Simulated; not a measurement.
# O8Te2Ni2, PBE: a self-consistent calculation at fixed positions

Program: an electronic-structure code (development build), plane waves with its own PAW datasets. The cell is a known structure type with other elements put in, then strained and with its atoms displaced. It was generated, and needn't be a real material.

## Input

Lengths are in Å, energies in eV and positions fractional. Keys for the starting density, mixing and convergence are left out.

```yaml
crystal:
  lattice:
    - [2.901372, 4.247253, 0.003892]
    - [2.962283, -4.287931, -0.001333]
    - [-0.003007, -0.0041, -6.826528]
  atoms:
    - { symbol: O, position: [0.731438, 0.772408, 0.747209] }
    - { symbol: O, position: [0.285647, 0.235435, 0.251111] }
    - { symbol: O, position: [0.746635, 0.708341, 0.26233] }
    - { symbol: O, position: [0.225953, 0.270026, 0.756171] }
    - { symbol: O, position: [0.2672, 0.74523, 0.973132] }
    - { symbol: O, position: [0.747369, 0.22452, 0.469979] }
    - { symbol: O, position: [0.759829, 0.245033, 0.011682] }
    - { symbol: O, position: [0.256991, 0.777534, 0.521098] }
    - { symbol: Te, position: [0.328336, 0.628227, 0.75113] }
    - { symbol: Te, position: [0.641091, 0.330669, 0.266732] }
    - { symbol: Ni, position: [0.008758, 0.995182, 0.020645] }
    - { symbol: Ni, position: [0.974333, 0.997605, 0.498991] }
kpoints:
  mp_grid: { grid: [4, 4, 3], shift: [0.0, 0.0, 0.5] }
magnetization:
  spin_polarized: false
scf:
  occupations: { method: fermi_dirac }
  lower_state_search: "off"
hamiltonian:
  pseudopotentials: { kind: paw }
  xc: pbe
basis:
  ecutwfc: 420
```

## Result

- Free energy: -30162.7908 eV per cell, -2513.5659 eV per atom (its zero depends on the PAW datasets)
- Energy extrapolated to zero smearing: -30162.6190 eV per cell
- Valence electrons: 116
- k-points at the start of the run: 26
- Spin: not polarised

Electrons near each atom are the smooth valence density's integral over a sphere (radii in Å: O 0.95, Te 1.40, Ni 1.38). The spheres may overlap, only waves up to 11 Å⁻¹ are summed, and the values aren't ionic charges.

| Atom | Electrons |
|---|---|
| O 1 | 5.60 |
| O 2 | 5.81 |
| O 3 | 5.67 |
| O 4 | 5.74 |
| O 5 | 5.80 |
| O 6 | 5.91 |
| O 7 | 5.55 |
| O 8 | 5.65 |
| Te 9 | 15.71 |
| Te 10 | 15.98 |
| Ni 11 | 16.99 |
| Ni 12 | 17.22 |

Long-wave Fourier components of the smooth valence density, as its integral over the cell times exp(-iG·r), in electrons:

| h k l | d, Å | Re | Im |
|---|---|---|---|
| 0 0 1 | 6.827 | -1.75 | -1.94 |
| 0 1 0 | 4.865 | 18.0 | -1.28 |
| 1 0 0 | 4.801 | 16.0 | 0.56 |
| 1 -1 0 | 4.267 | 21.7 | 2.39 |
| 0 1 -1 | 3.962 | 19.2 | 3.99 |
| 0 1 1 | 3.962 | -21.7 | -2.88 |
| 1 0 -1 | 3.930 | -20.1 | -5.64 |
| 1 0 1 | 3.925 | 21.8 | -3.76 |
| 1 -1 -1 | 3.620 | 24.8 | 0.46 |
| 1 -1 1 | 3.616 | -24.8 | -2.55 |
| 0 0 2 | 3.413 | 7.34 | 1.16 |
| 1 1 0 | 2.932 | 43.7 | 4.74 |
| 0 1 -2 | 2.794 | 35.7 | 6.29 |
| 0 1 2 | 2.794 | 39.8 | -2.44 |

This state isn't known to be the ground state.
